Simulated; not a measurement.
# In4O7Cd2, r2SCAN: a self-consistent calculation at fixed positions

Program: an electronic-structure code (development build), plane waves with its own PAW datasets. The cell is a crystal's, with a point defect. It was generated, and needn't be a real material.

## Input

Lengths are in Å, energies in eV and positions fractional. Keys for the starting density, mixing and convergence are left out.

```yaml
crystal:
  lattice:
    - [0.00151, 4.762476, 4.668586]
    - [4.648126, -0.002992, 4.673087]
    - [4.605475, 4.724326, 0.03966]
  atoms:
    - { symbol: In, position: [0.637323, 0.60323, 0.618901] }
    - { symbol: In, position: [0.128242, 0.620177, 0.623081] }
    - { symbol: In, position: [0.611825, 0.6281, 0.110134] }
    - { symbol: In, position: [0.623147, 0.128178, 0.629488] }
    - { symbol: O, position: [0.882811, 0.863338, 0.840799] }
    - { symbol: O, position: [0.817167, 0.401988, 0.386694] }
    - { symbol: O, position: [0.874839, 0.861653, 0.391634] }
    - { symbol: O, position: [0.399329, 0.845876, 0.374923] }
    - { symbol: O, position: [0.399743, 0.879624, 0.848925] }
    - { symbol: O, position: [0.385387, 0.379898, 0.385628] }
    - { symbol: O, position: [0.855834, 0.404611, 0.886869] }
    - { symbol: Cd, position: [0.994871, 0.993254, 0.018023] }
    - { symbol: Cd, position: [0.219777, 0.268694, 0.249911] }
kpoints:
  mp_grid: { grid: [4, 4, 4], shift: [0.5, 0.5, 0.0] }
magnetization:
  spin_polarized: false
scf:
  occupations: { method: fermi_dirac }
  lower_state_search: "off"
hamiltonian:
  pseudopotentials: { kind: paw }
  xc: r2scan
basis:
  ecutwfc: 500
```

## Result

- Free energy: -42963.8163 eV per cell, -3304.9089 eV per atom (its zero depends on the PAW datasets)
- Energy extrapolated to zero smearing: -42963.8150 eV per cell
- Valence electrons: 134
- k-points at the start of the run: 32
- Spin: not polarised

Electrons near each atom are the smooth valence density's integral over a sphere (radii in Å: In 1.40, O 0.95, Cd 1.40). The spheres may overlap, only waves up to 11 Å⁻¹ are summed, and the values aren't ionic charges.

| Atom | Electrons |
|---|---|
| In 1 | 11.46 |
| In 2 | 11.42 |
| In 3 | 11.51 |
| In 4 | 11.40 |
| O 5 | 5.65 |
| O 6 | 5.72 |
| O 7 | 5.68 |
| O 8 | 5.61 |
| O 9 | 5.64 |
| O 10 | 5.65 |
| O 11 | 5.67 |
| Cd 12 | 18.83 |
| Cd 13 | 18.60 |

Long-wave Fourier components of the smooth valence density, as its integral over the cell times exp(-iG·r), in electrons:

| h k l | d, Å | Re | Im |
|---|---|---|---|
| 0 1 0 | 5.416 | 0.45 | 3.88 |
| 1 1 1 | 5.411 | 2.58 | -5.42 |
| 1 0 0 | 5.408 | 5.92 | 5.00 |
| 0 0 1 | 5.350 | -3.35 | -5.64 |
| 1 0 1 | 4.745 | -0.47 | 0.84 |
| 1 1 0 | 4.651 | 1.02 | -5.09 |
| 0 1 1 | 4.626 | 1.03 | 5.99 |
| 2 1 1 | 3.334 | 24.0 | 3.18 |
| 1 -1 0 | 3.327 | 24.1 | 0.56 |
| 0 1 -1 | 3.309 | 33.0 | -0.77 |
| 1 1 2 | 3.298 | 33.8 | -4.88 |
| 1 2 1 | 3.296 | 24.6 | -0.65 |
| 1 0 -1 | 3.264 | 33.0 | 2.46 |
| 2 0 1 | 2.860 | 22.5 | 17.0 |

This state isn't known to be the ground state.
